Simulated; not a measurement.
# Ni2Ga4, PBE: a self-consistent calculation at fixed positions

Program: an electronic-structure code (development build), plane waves with its own PAW datasets. The cell is a known structure type with other elements put in, then strained and with its atoms displaced. It was generated, and needn't be a real material.

## Input

Lengths are in Å, energies in eV and positions fractional. Keys for the starting density, mixing and convergence are left out.

```yaml
crystal:
  lattice:
    - [-0.036129, 4.522153, 0.080358]
    - [0.002734, -2.186932, 4.201503]
    - [3.954844, 2.229666, 0.025733]
  atoms:
    - { symbol: Ni, position: [0.032524, 0.999524, 0.962264] }
    - { symbol: Ni, position: [0.241302, 0.478558, 0.5237] }
    - { symbol: Ga, position: [0.691934, 0.007585, 0.642876] }
    - { symbol: Ga, position: [0.352288, 0.002575, 0.329156] }
    - { symbol: Ga, position: [0.585287, 0.5227, 0.840396] }
    - { symbol: Ga, position: [0.937654, 0.537625, 0.106345] }
kpoints:
  mp_grid: { grid: [5, 4, 5], shift: [0.5, 0.0, 0.0] }
magnetization:
  spin_polarized: false
scf:
  occupations: { method: fermi_dirac }
  lower_state_search: "off"
hamiltonian:
  pseudopotentials: { kind: paw }
  xc: pbe
basis:
  ecutwfc: 420
```

## Result

- Free energy: -26811.6283 eV per cell, -4468.6047 eV per atom (its zero depends on the PAW datasets)
- Energy extrapolated to zero smearing: -26811.5900 eV per cell
- Valence electrons: 88
- k-points at the start of the run: 51
- Spin: not polarised

Electrons near each atom are the smooth valence density's integral over a sphere (radii in Å: Ni 1.38, Ga 1.40). The spheres may overlap, only waves up to 11 Å⁻¹ are summed, and the values aren't ionic charges.

| Atom | Electrons |
|---|---|
| Ni 1 | 17.97 |
| Ni 2 | 17.92 |
| Ga 3 | 12.50 |
| Ga 4 | 12.45 |
| Ga 5 | 12.50 |
| Ga 6 | 12.55 |

Long-wave Fourier components of the smooth valence density, as its integral over the cell times exp(-iG·r), in electrons:

| h k l | d, Å | Re | Im |
|---|---|---|---|
| 0 1 0 | 4.240 | 0.53 | 1.28 |
| 0 0 1 | 3.973 | 2.04 | 7.15 |
| 1 0 0 | 3.632 | 6.40 | -7.52 |
| 1 0 1 | 3.582 | 7.60 | 8.43 |
| 1 -1 0 | 3.538 | 6.90 | 3.03 |
| 1 -1 1 | 3.509 | 0.66 | -7.61 |
| 0 1 -1 | 2.909 | 4.16 | 6.31 |
| 0 1 1 | 2.889 | 5.52 | 2.74 |
| 1 1 0 | 2.338 | 0.51 | 4.40 |
| 1 1 1 | 2.319 | 5.43 | -4.41 |
| 1 -2 0 | 2.263 | -1.36 | -5.47 |
| 1 -2 1 | 2.260 | 10.9 | 7.28 |
| 2 -1 1 | 2.260 | 0.30 | -5.57 |
| 1 0 -1 | 2.234 | 26.1 | 17.0 |

This state isn't known to be the ground state.
